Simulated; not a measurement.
# O2CeSr, PBE: a self-consistent calculation at fixed positions

Program: an electronic-structure code (development build), plane waves with its own PAW datasets. The cell is a known structure type with other elements put in, then strained and with its atoms displaced. It was generated, and needn't be a real material.

## Input

Lengths are in Å, energies in eV and positions fractional. Keys for the starting density, mixing and convergence are left out.

```yaml
crystal:
  lattice:
    - [1.841597, 3.111178, 0.078616]
    - [-1.808163, 3.091875, 0.048992]
    - [-1.770346, 1.145955, 6.074837]
  atoms:
    - { symbol: O, position: [0.199297, 0.503897, 0.70134] }
    - { symbol: O, position: [0.753781, 0.44421, 0.276753] }
    - { symbol: Ce, position: [0.493628, 0.009305, 0.48174] }
    - { symbol: Sr, position: [0.089148, 0.985464, 0.000939] }
kpoints:
  mp_grid: { grid: [6, 6, 3], shift: [0.0, 0.5, 0.0] }
magnetization:
  spin_polarized: false
scf:
  occupations: { method: fermi_dirac }
  lower_state_search: "off"
hamiltonian:
  pseudopotentials: { kind: paw }
  xc: pbe
basis:
  ecutwfc: 420
```

## Result

- Free energy: -11259.9888 eV per cell, -2814.9972 eV per atom (its zero depends on the PAW datasets)
- Energy extrapolated to zero smearing: -11259.8878 eV per cell
- Valence electrons: 34
- k-points at the start of the run: 54
- Spin: not polarised

Electrons near each atom are the smooth valence density's integral over a sphere (radii in Å: O 0.95, Ce 1.40, Sr 1.40). The spheres may overlap, only waves up to 11 Å⁻¹ are summed, and the values aren't ionic charges.

| Atom | Electrons |
|---|---|
| O 1 | 5.63 |
| O 2 | 5.66 |
| Ce 3 | 9.50 |
| Sr 4 | 8.20 |

Long-wave Fourier components of the smooth valence density, as its integral over the cell times exp(-iG·r), in electrons:

| h k l | d, Å | Re | Im |
|---|---|---|---|
| 0 0 1 | 6.064 | -3.90 | -1.30 |
| 1 0 0 | 3.131 | 0.75 | -2.62 |
| 0 1 1 | 3.089 | 0.39 | 0.20 |
| 1 1 0 | 3.035 | -0.38 | -1.98 |
| 0 0 2 | 3.032 | 1.27 | -0.10 |
| 1 1 1 | 2.971 | 0.48 | -4.91 |
| 0 1 0 | 2.954 | 0.37 | -1.29 |
| 1 0 -1 | 2.953 | -0.54 | -3.47 |
| 1 0 1 | 2.637 | 14.3 | 0.12 |
| 0 1 2 | 2.587 | 14.7 | 3.22 |
| 1 1 -1 | 2.514 | 13.9 | -0.21 |
| 1 1 2 | 2.408 | 3.16 | -0.75 |
| 0 1 -1 | 2.365 | 3.56 | 1.08 |
| 1 0 -2 | 2.346 | 2.27 | -1.18 |

This state isn't known to be the ground state.
